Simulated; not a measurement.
# NdRh2Ge2, PBE: a self-consistent calculation at fixed positions

Program: an electronic-structure code (development build), plane waves with its own PAW datasets. The cell is strained, with displaced atoms. It was generated, and needn't be a real material.

## Input

Lengths are in Å, energies in eV and positions fractional. Keys for the starting density, mixing and convergence are left out.

```yaml
crystal:
  lattice:
    - [-0.010791, 4.002468, 5.8e-05]
    - [4.001502, -0.010791, -0.001309]
    - [1.996988, 1.995767, -4.984423]
  atoms:
    - { symbol: Nd, position: [0.999207, 0.9936, 0.001245] }
    - { symbol: Rh, position: [0.732425, 0.243197, 0.510637] }
    - { symbol: Rh, position: [0.25157, 0.732218, 0.503722] }
    - { symbol: Ge, position: [0.368459, 0.371375, 0.244735] }
    - { symbol: Ge, position: [0.6326, 0.635635, 0.743396] }
kpoints:
  mp_grid: { grid: [5, 5, 4], shift: [0.5, 0.5, 0.0] }
magnetization:
  spin_polarized: false
scf:
  occupations: { method: fermi_dirac }
  lower_state_search: "off"
hamiltonian:
  pseudopotentials: { kind: paw }
  xc: pbe
basis:
  ecutwfc: 420
```

## Result

- Free energy: -28728.6728 eV per cell, -5745.7346 eV per atom (its zero depends on the PAW datasets)
- Energy extrapolated to zero smearing: -28728.3815 eV per cell
- Valence electrons: 76
- k-points at the start of the run: 51
- Spin: not polarised

Electrons near each atom are the smooth valence density's integral over a sphere (radii in Å: Nd 1.40, Rh 1.40, Ge 1.40). The spheres may overlap, only waves up to 11 Å⁻¹ are summed, and the values aren't ionic charges.

| Atom | Electrons |
|---|---|
| Nd 1 | 11.69 |
| Rh 2 | 16.71 |
| Rh 3 | 16.70 |
| Ge 4 | 13.59 |
| Ge 5 | 13.78 |

Long-wave Fourier components of the smooth valence density, as its integral over the cell times exp(-iG·r), in electrons:

| h k l | d, Å | Re | Im |
|---|---|---|---|
| 0 0 1 | 4.984 | -18.2 | 1.20 |
| 0 1 1 | 3.714 | -6.18 | 0.08 |
| 1 0 0 | 3.714 | -7.79 | 0.01 |
| 1 0 1 | 3.714 | -6.61 | -0.56 |
| 0 1 0 | 3.713 | -7.14 | 0.59 |
| 1 -1 0 | 2.837 | 4.39 | 0.69 |
| 1 1 1 | 2.822 | 4.28 | -1.24 |
| 0 1 2 | 2.557 | 15.7 | 0.78 |
| 1 0 -1 | 2.557 | 19.6 | -0.32 |
| 1 0 2 | 2.556 | 16.8 | 0.81 |
| 0 1 -1 | 2.555 | 18.3 | -0.49 |
| 0 0 2 | 2.492 | 5.36 | -2.99 |
| 1 -1 -1 | 2.466 | 22.3 | 0.18 |
| 1 -1 1 | 2.465 | 22.3 | -1.49 |

This state isn't known to be the ground state.
